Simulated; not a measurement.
# Cu2AsTb, PBE: a self-consistent calculation at fixed positions

Program: an electronic-structure code (development build), plane waves with its own PAW datasets. The cell is a known structure type with other elements put in, then strained and with its atoms displaced. It was generated, and needn't be a real material.

## Input

Lengths are in Å, energies in eV and positions fractional. Keys for the starting density, mixing and convergence are left out.

```yaml
crystal:
  lattice:
    - [-0.040812, 3.370593, 3.332592]
    - [3.282757, 0.022171, 3.269609]
    - [3.293512, 3.318365, 0.011416]
  atoms:
    - { symbol: Cu, position: [0.265386, 0.273476, 0.224161] }
    - { symbol: Cu, position: [0.773902, 0.716532, 0.747549] }
    - { symbol: As, position: [0.958203, 0.990593, 0.008146] }
    - { symbol: Tb, position: [0.514157, 0.490377, 0.490554] }
kpoints:
  mp_grid: { grid: [5, 5, 5], shift: [0.0, 0.0, 0.5] }
magnetization:
  spin_polarized: false
scf:
  occupations: { method: fermi_dirac }
  lower_state_search: "off"
hamiltonian:
  pseudopotentials: { kind: paw }
  xc: pbe
basis:
  ecutwfc: 420
```

## Result

- Free energy: -28046.1997 eV per cell, -7011.5499 eV per atom (its zero depends on the PAW datasets)
- Energy extrapolated to zero smearing: -28045.7898 eV per cell
- Valence electrons: 72
- k-points at the start of the run: 63
- Spin: not polarised

Electrons near each atom are the smooth valence density's integral over a sphere (radii in Å: Cu 1.40, As 1.40, Tb 1.40). The spheres may overlap, only waves up to 11 Å⁻¹ are summed, and the values aren't ionic charges.

| Atom | Electrons |
|---|---|
| Cu 1 | 18.45 |
| Cu 2 | 18.45 |
| As 3 | 13.91 |
| Tb 4 | 16.92 |

Long-wave Fourier components of the smooth valence density, as its integral over the cell times exp(-iG·r), in electrons:

| h k l | d, Å | Re | Im |
|---|---|---|---|
| 1 0 0 | 3.885 | -1.69 | 4.14 |
| 1 1 1 | 3.821 | -0.05 | 2.65 |
| 0 0 1 | 3.804 | 0.21 | -1.19 |
| 0 1 0 | 3.787 | -7.80 | -0.32 |
| 1 0 1 | 3.333 | -7.27 | 2.91 |
| 0 1 1 | 3.308 | -6.93 | -2.04 |
| 1 1 0 | 3.295 | -7.31 | 5.74 |
| 2 1 1 | 2.369 | 42.0 | 0.44 |
| 1 -1 0 | 2.358 | 42.2 | -3.58 |
| 1 0 -1 | 2.353 | 42.1 | -4.21 |
| 1 1 2 | 2.338 | 42.6 | 4.80 |
| 0 1 -1 | 2.317 | 41.8 | -0.50 |
| 1 2 1 | 2.317 | 41.4 | 4.17 |
| 2 0 1 | 2.026 | -4.29 | 4.68 |

This state isn't known to be the ground state.
